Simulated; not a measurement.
# Ca2Cl2H2, PBE: a self-consistent calculation at fixed positions

Program: an electronic-structure code (development build), plane waves with its own PAW datasets. The cell is a known structure type with other elements put in, then strained and with its atoms displaced. It was generated, and needn't be a real material.

## Input

Lengths are in Å, energies in eV and positions fractional. Keys for the starting density, mixing and convergence are left out.

```yaml
crystal:
  lattice:
    - [3.974589, 0.009907, 0.018478]
    - [0.009907, 3.959254, -0.025828]
    - [0.031334, -0.043797, 6.787173]
  atoms:
    - { symbol: Ca, position: [0.277425, 0.249045, 0.188181] }
    - { symbol: Ca, position: [0.766783, 0.723427, 0.803192] }
    - { symbol: Cl, position: [0.260783, 0.250849, 0.637862] }
    - { symbol: Cl, position: [0.731448, 0.72767, 0.351215] }
    - { symbol: H, position: [0.769559, 0.254644, 0.011409] }
    - { symbol: H, position: [0.260282, 0.772337, 0.002896] }
kpoints:
  mp_grid: { grid: [5, 5, 3], shift: [0.5, 0.0, 0.5] }
magnetization:
  spin_polarized: false
scf:
  occupations: { method: fermi_dirac }
  lower_state_search: "off"
hamiltonian:
  pseudopotentials: { kind: paw }
  xc: pbe
basis:
  ecutwfc: 420
```

## Result

- Free energy: -5833.3391 eV per cell, -972.2232 eV per atom (its zero depends on the PAW datasets)
- Energy extrapolated to zero smearing: -5833.3391 eV per cell
- Valence electrons: 36
- k-points at the start of the run: 38
- Spin: not polarised

Electrons near each atom are the smooth valence density's integral over a sphere (radii in Å: Ca 1.40, Cl 1.28, H 0.66). The spheres may overlap, only waves up to 11 Å⁻¹ are summed, and the values aren't ionic charges.

| Atom | Electrons |
|---|---|
| Ca 1 | 8.38 |
| Ca 2 | 8.34 |
| Cl 3 | 6.24 |
| Cl 4 | 6.24 |
| H 5 | 0.66 |
| H 6 | 0.66 |

Long-wave Fourier components of the smooth valence density, as its integral over the cell times exp(-iG·r), in electrons:

| h k l | d, Å | Re | Im |
|---|---|---|---|
| 0 0 1 | 6.787 | 0.40 | -0.21 |
| 1 0 0 | 3.974 | -1.29 | 0.03 |
| 0 1 0 | 3.959 | -1.70 | -0.15 |
| 1 0 1 | 3.444 | -4.51 | 1.72 |
| 0 1 -1 | 3.439 | 5.13 | 0.44 |
| 1 0 -1 | 3.416 | 5.18 | -1.85 |
| 0 1 1 | 3.400 | -4.83 | -0.66 |
| 0 0 2 | 3.393 | -9.29 | -0.78 |
| 1 1 0 | 2.812 | -15.3 | -0.30 |
| 1 -1 0 | 2.798 | 15.1 | -2.61 |
| 1 -1 1 | 2.601 | -0.96 | -0.69 |
| 1 1 -1 | 2.600 | 1.04 | 0.40 |
| 1 1 1 | 2.595 | 1.65 | 0.08 |
| 0 1 -2 | 2.593 | 12.7 | 0.24 |

This state isn't known to be the ground state.
